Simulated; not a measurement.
# PbTiO3, HSE06: a self-consistent calculation at fixed positions

Program: an electronic-structure code (development build), plane waves with its own PAW datasets. The cell is strained, with displaced atoms. It was generated, and needn't be a real material.

## Input

Lengths are in Å, energies in eV and positions fractional. Keys for the starting density, mixing and convergence are left out.

```yaml
crystal:
  lattice:
    - [4.059227, 0.086064, 0.082748]
    - [0.086064, 3.830883, 0.04616]
    - [0.088611, 0.049431, 4.217598]
  atoms:
    - { symbol: Pb, position: [0.953483, 0.01373, 0.019435] }
    - { symbol: Ti, position: [0.53796, 0.489655, 0.560619], spin: 1.0 }
    - { symbol: O, position: [0.531581, 0.488631, 0.108663] }
    - { symbol: O, position: [0.5238, 0.985323, 0.638218] }
    - { symbol: O, position: [0.982781, 0.488568, 0.617937] }
kpoints:
  mp_grid: { grid: [3, 3, 3], shift: [0, 0, 0] }
magnetization:
  spin_polarized: true
scf:
  occupations: { method: fermi_dirac, width: 0.1446 }
hamiltonian:
  pseudopotentials: { kind: paw }
  xc: hse06
basis:
  ecutwfc: 420
```

## Result

The hybrid ran on the mesh above. Its free energy and density were then corrected to a 5×5×4 mesh, by adding the change that a PBE run showed between the two meshes.

- Free energy: -16114.4654 eV per cell, -3222.8931 eV per atom (its zero depends on the PAW datasets)
- Valence electrons: 44
- k-points at the start of the run: 14
- Spin: collinear, with every site's spin moment under 0.01 μB

Electrons near each atom are the smooth valence density's integral over a sphere (radii in Å: Pb 1.40, Ti 1.40, O 0.95). The spheres may overlap, only waves up to 11 Å⁻¹ are summed, and the values aren't ionic charges.

| Atom | Electrons |
|---|---|
| Pb 1 | 11.83 |
| Ti 2 | 11.78 |
| O 3 | 5.69 |
| O 4 | 5.77 |
| O 5 | 5.74 |

Long-wave Fourier components of the smooth valence density, as the integral over the cell of the density times exp(-iG·r), in electrons:

| h k l | d, Å | Re | Im |
|---|---|---|---|
| 0 0 1 | 4.214 | -1.69 | 6.26 |
| 1 0 0 | 4.054 | -4.33 | 7.15 |
| 0 1 0 | 3.828 | -4.29 | -1.57 |
| 1 0 1 | 2.983 | 8.88 | -0.61 |
| 0 1 1 | 2.865 | 10.2 | -0.68 |
| 1 0 -1 | 2.864 | 9.83 | 1.33 |
| 1 1 0 | 2.845 | 9.24 | -0.88 |
| 0 1 -1 | 2.802 | 10.3 | -0.20 |
| 1 -1 0 | 2.725 | 8.24 | 0.16 |
| 1 1 1 | 2.409 | 8.96 | -4.30 |
| 1 1 -1 | 2.310 | 7.44 | 8.12 |
| 1 -1 1 | 2.300 | 7.39 | -3.71 |
| 1 -1 -1 | 2.277 | 7.89 | 8.23 |
| 0 0 2 | 2.107 | 8.62 | -14.4 |

This state isn't known to be the ground state. A hybrid can settle in a wrong state on a partly filled d or f shell, so these values are doubtful.
